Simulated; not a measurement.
# Zn16S16, revPBE: a self-consistent calculation at fixed positions

Program: an electronic-structure code (development build), plane waves with its own PAW datasets. The cell is strained, with displaced atoms. It was generated, and needn't be a real material.

## Input

Lengths are in Å, energies in eV and positions fractional. Keys for the starting density, mixing and convergence are left out.

```yaml
crystal:
  lattice:
    - [-8.327263, 8.054728, 5.382494]
    - [2.768109, -2.663027, 5.338203]
    - [5.440633, 5.251824, 0.010678]
  atoms:
    - { symbol: Zn, position: [0.999818, 0.997269, 0.003549] }
    - { symbol: Zn, position: [0.000728, 0.997671, 0.504663] }
    - { symbol: Zn, position: [0.999468, 0.495992, 0.75142] }
    - { symbol: Zn, position: [0.001297, 0.498537, 0.248152] }
    - { symbol: Zn, position: [0.24699, 0.246959, 0.254017] }
    - { symbol: Zn, position: [0.247191, 0.253003, 0.755149] }
    - { symbol: Zn, position: [0.248345, 0.755828, 0.995514] }
    - { symbol: Zn, position: [0.2508, 0.748352, 0.491836] }
    - { symbol: Zn, position: [0.495476, 0.496355, 0.500625] }
    - { symbol: Zn, position: [0.497425, 0.50335, 0.999175] }
    - { symbol: Zn, position: [0.49792, 0.987581, 0.248086] }
    - { symbol: Zn, position: [0.502691, 0.00166, 0.755713] }
    - { symbol: Zn, position: [0.74742, 0.74476, 0.754087] }
    - { symbol: Zn, position: [0.748794, 0.74258, 0.251637] }
    - { symbol: Zn, position: [0.750461, 0.251387, 0.501473] }
    - { symbol: Zn, position: [0.753189, 0.247276, 0.008274] }
    - { symbol: S, position: [0.066539, 0.185986, 0.254176] }
    - { symbol: S, position: [0.065884, 0.191258, 0.743279] }
    - { symbol: S, position: [0.06172, 0.690737, 0.999548] }
    - { symbol: S, position: [0.061757, 0.68747, 0.488015] }
    - { symbol: S, position: [0.317566, 0.428796, 0.497413] }
    - { symbol: S, position: [0.311474, 0.446473, 0.015687] }
    - { symbol: S, position: [0.314745, 0.933687, 0.247521] }
    - { symbol: S, position: [0.304919, 0.949086, 0.749236] }
    - { symbol: S, position: [0.565813, 0.676956, 0.7494] }
    - { symbol: S, position: [0.562965, 0.687866, 0.241681] }
    - { symbol: S, position: [0.560863, 0.188788, 0.49576] }
    - { symbol: S, position: [0.563405, 0.199257, 0.999234] }
    - { symbol: S, position: [0.809956, 0.942932, 0.000224] }
    - { symbol: S, position: [0.818745, 0.940759, 0.494226] }
    - { symbol: S, position: [0.815424, 0.433458, 0.753212] }
    - { symbol: S, position: [0.809723, 0.439569, 0.251455] }
kpoints:
  mp_grid: { grid: [2, 3, 3], shift: [0.0, 0.5, 0.0] }
magnetization:
  spin_polarized: false
scf:
  occupations: { method: fermi_dirac, width: 0.029 }
  lower_state_search: "off"
hamiltonian:
  pseudopotentials: { kind: paw }
  xc: revpbe
basis:
  ecutwfc: 420
```

## Result

- Free energy: -67664.2176 eV per cell, -2114.5068 eV per atom (its zero depends on the PAW datasets)
- Energy extrapolated to zero smearing: -67664.2176 eV per cell
- Valence electrons: 288
- k-points at the start of the run: 10
- Spin: not polarised

Electrons near each atom are the smooth valence density's integral over a sphere (radii in Å: Zn 1.40, S 1.32). The spheres may overlap, only waves up to 11 Å⁻¹ are summed, and the values aren't ionic charges.

| Atom | Electrons |
|---|---|
| Zn 1 | 11.44 |
| Zn 2 | 11.59 |
| Zn 3 | 11.49 |
| Zn 4 | 11.52 |
| Zn 5 | 11.60 |
| Zn 6 | 11.55 |
| Zn 7 | 11.56 |
| Zn 8 | 11.43 |
| Zn 9 | 11.56 |
| Zn 10 | 11.59 |
| Zn 11 | 11.52 |
| Zn 12 | 11.35 |
| Zn 13 | 11.46 |
| Zn 14 | 11.54 |
| Zn 15 | 11.48 |
| Zn 16 | 11.57 |
| S 17 | 5.50 |
| S 18 | 5.51 |
| S 19 | 5.50 |
| S 20 | 5.49 |
| S 21 | 5.51 |
| S 22 | 5.48 |
| S 23 | 5.51 |
| S 24 | 5.47 |
| S 25 | 5.49 |
| S 26 | 5.50 |
| S 27 | 5.46 |
| S 28 | 5.47 |
| S 29 | 5.49 |
| S 30 | 5.47 |
| S 31 | 5.48 |
| S 32 | 5.51 |

Long-wave Fourier components of the smooth valence density, as its integral over the cell times exp(-iG·r), in electrons:

| h k l | d, Å | Re | Im |
|---|---|---|---|
| 1 0 0 | 12.543 | 0.60 | -0.73 |
| 0 0 1 | 7.557 | 1.00 | -1.88 |
| 1 0 -1 | 6.551 | 0.08 | 0.34 |
| 0 1 0 | 6.459 | -0.93 | -0.16 |
| 1 0 1 | 6.398 | -1.15 | 0.90 |
| 2 0 0 | 6.272 | -0.26 | -0.54 |
| 1 -1 0 | 6.237 | 1.06 | -0.02 |
| 1 1 0 | 5.349 | 0.86 | -1.99 |
| 2 -1 0 | 4.990 | -0.76 | -1.59 |
| 0 1 1 | 4.952 | 2.18 | 1.40 |
| 2 0 -1 | 4.891 | -1.33 | -1.43 |
| 1 -1 -1 | 4.883 | -1.68 | -0.55 |
| 0 1 -1 | 4.868 | -1.25 | 1.43 |
| 2 0 1 | 4.764 | 0.69 | 0.09 |

This state isn't known to be the ground state.
